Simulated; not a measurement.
# NbCrF6, PBEsol: a self-consistent calculation at fixed positions

Program: an electronic-structure code (development build), plane waves with its own PAW datasets. The cell is strained, with displaced atoms. It was generated, and needn't be a real material.

## Input

Lengths are in Å, energies in eV and positions fractional. Keys for the starting density, mixing and convergence are left out.

```yaml
crystal:
  lattice:
    - [-0.01844, 5.64765, 0.004949]
    - [5.607462, -0.01844, -0.072341]
    - [2.849698, 2.810829, -4.308264]
  atoms:
    - { symbol: Nb, position: [0.008679, 0.999114, 0.008529] }
    - { symbol: Cr, position: [0.516431, 0.493605, 0.006357] }
    - { symbol: F, position: [0.240769, 0.213227, 0.025929] }
    - { symbol: F, position: [0.23039, 0.767908, 0.99886] }
    - { symbol: F, position: [0.722673, 0.737783, 0.00782] }
    - { symbol: F, position: [0.75893, 0.270952, 0.002739] }
    - { symbol: F, position: [0.221095, 0.224198, 0.576795] }
    - { symbol: F, position: [0.77706, 0.774009, 0.419431] }
kpoints:
  mp_grid: { grid: [4, 4, 4], shift: [0.5, 0.5, 0.5] }
magnetization:
  spin_polarized: false
scf:
  occupations: { method: fermi_dirac }
  lower_state_search: "off"
hamiltonian:
  pseudopotentials: { kind: paw }
  xc: pbesol
basis:
  ecutwfc: 420
```

## Result

- Free energy: -12648.1097 eV per cell, -1581.0137 eV per atom (its zero depends on the PAW datasets)
- Energy extrapolated to zero smearing: -12647.9378 eV per cell
- Valence electrons: 69
- k-points at the start of the run: 32
- Spin: not polarised

Electrons near each atom are the smooth valence density's integral over a sphere (radii in Å: Nb 1.40, Cr 1.40, F 0.96). The spheres may overlap, only waves up to 11 Å⁻¹ are summed, and the values aren't ionic charges.

| Atom | Electrons |
|---|---|
| Nb 1 | 12.88 |
| Cr 2 | 13.69 |
| F 3 | 6.78 |
| F 4 | 6.79 |
| F 5 | 6.76 |
| F 6 | 6.75 |
| F 7 | 6.76 |
| F 8 | 6.81 |

Long-wave Fourier components of the smooth valence density, as its integral over the cell times exp(-iG·r), in electrons:

| h k l | d, Å | Re | Im |
|---|---|---|---|
| 0 1 1 | 4.744 | 2.10 | -0.30 |
| 1 0 0 | 4.715 | 0.58 | 0.68 |
| 1 0 1 | 4.708 | 1.80 | 0.82 |
| 0 1 0 | 4.633 | 0.70 | -0.26 |
| 0 0 1 | 4.274 | 33.8 | -2.42 |
| 1 -1 0 | 3.992 | 31.4 | -4.43 |
| 1 1 1 | 3.966 | 31.2 | -4.83 |
| 1 -1 -1 | 2.946 | 6.47 | -1.93 |
| 1 1 2 | 2.932 | 6.98 | -4.33 |
| 1 -1 1 | 2.889 | 5.72 | -5.67 |
| 1 1 0 | 2.882 | 5.70 | -4.82 |
| 2 0 1 | 2.824 | 4.66 | -4.98 |
| 0 2 1 | 2.803 | 5.06 | 0.83 |
| 0 1 2 | 2.567 | -10.9 | -0.41 |

This state isn't known to be the ground state.
